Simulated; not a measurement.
# Sc3TbSb4, PBE: a self-consistent calculation at fixed positions

Program: an electronic-structure code (development build), plane waves with its own PAW datasets. The cell is a crystal's, with a point defect. It was generated, and needn't be a real material.

## Input

Lengths are in Å, energies in eV and positions fractional. Keys for the starting density, mixing and convergence are left out.

```yaml
crystal:
  lattice:
    - [-5.914663, 0.0405, 0.031]
    - [-0.031, -0.007724, 5.83556]
    - [2.932331, 5.854948, -2.941004]
  atoms:
    - { symbol: Sc, position: [0.744034, 0.741432, 0.485948] }
    - { symbol: Sc, position: [0.262725, 0.220893, 0.537154] }
    - { symbol: Tb, position: [0.999889, 0.473347, 0.972904] }
    - { symbol: Sc, position: [0.493892, 0.018879, 0.004142] }
    - { symbol: Sb, position: [0.986775, 0.003681, 0.00686] }
    - { symbol: Sb, position: [0.508392, 0.469664, 0.995876] }
    - { symbol: Sb, position: [0.772303, 0.216045, 0.469847] }
    - { symbol: Sb, position: [0.239551, 0.7346, 0.504702] }
kpoints:
  mp_grid: { grid: [4, 4, 3], shift: [0.0, 0.0, 0.0] }
magnetization:
  spin_polarized: false
scf:
  occupations: { method: fermi_dirac }
  lower_state_search: "off"
hamiltonian:
  pseudopotentials: { kind: paw }
  xc: pbe
basis:
  ecutwfc: 420
```

## Result

- Free energy: -42290.6951 eV per cell, -5286.3369 eV per atom (its zero depends on the PAW datasets)
- Energy extrapolated to zero smearing: -42290.2448 eV per cell
- Valence electrons: 112
- k-points at the start of the run: 26
- Spin: not polarised

Electrons near each atom are the smooth valence density's integral over a sphere (radii in Å: Sc 1.40, Tb 1.40, Sb 1.40). The spheres may overlap, only waves up to 11 Å⁻¹ are summed, and the values aren't ionic charges.

| Atom | Electrons |
|---|---|
| Sc 1 | 9.48 |
| Sc 2 | 9.57 |
| Tb 3 | 16.98 |
| Sc 4 | 9.59 |
| Sb 5 | 13.31 |
| Sb 6 | 13.44 |
| Sb 7 | 13.38 |
| Sb 8 | 13.31 |

Long-wave Fourier components of the smooth valence density, as its integral over the cell times exp(-iG·r), in electrons:

| h k l | d, Å | Re | Im |
|---|---|---|---|
| 0 0 1 | 5.871 | 7.37 | 1.59 |
| 1 0 0 | 5.311 | 8.41 | 1.27 |
| 1 0 -1 | 5.253 | -0.40 | -0.17 |
| 0 1 -1 | 5.231 | -9.38 | -3.23 |
| 0 1 0 | 5.220 | -3.91 | -5.97 |
| 1 1 -1 | 4.176 | -6.68 | 4.71 |
| 1 -1 0 | 4.132 | -6.03 | 1.63 |
| 1 1 0 | 3.415 | 5.90 | 1.37 |
| 1 -1 1 | 3.397 | 6.39 | -1.85 |
| 1 1 -2 | 3.390 | 6.36 | 0.69 |
| 1 -1 -1 | 3.361 | 4.82 | -2.41 |
| 1 0 1 | 3.285 | 8.53 | 2.43 |
| 0 1 -2 | 3.255 | -3.49 | 2.27 |
| 0 1 1 | 3.246 | -6.57 | -8.45 |

This state isn't known to be the ground state.
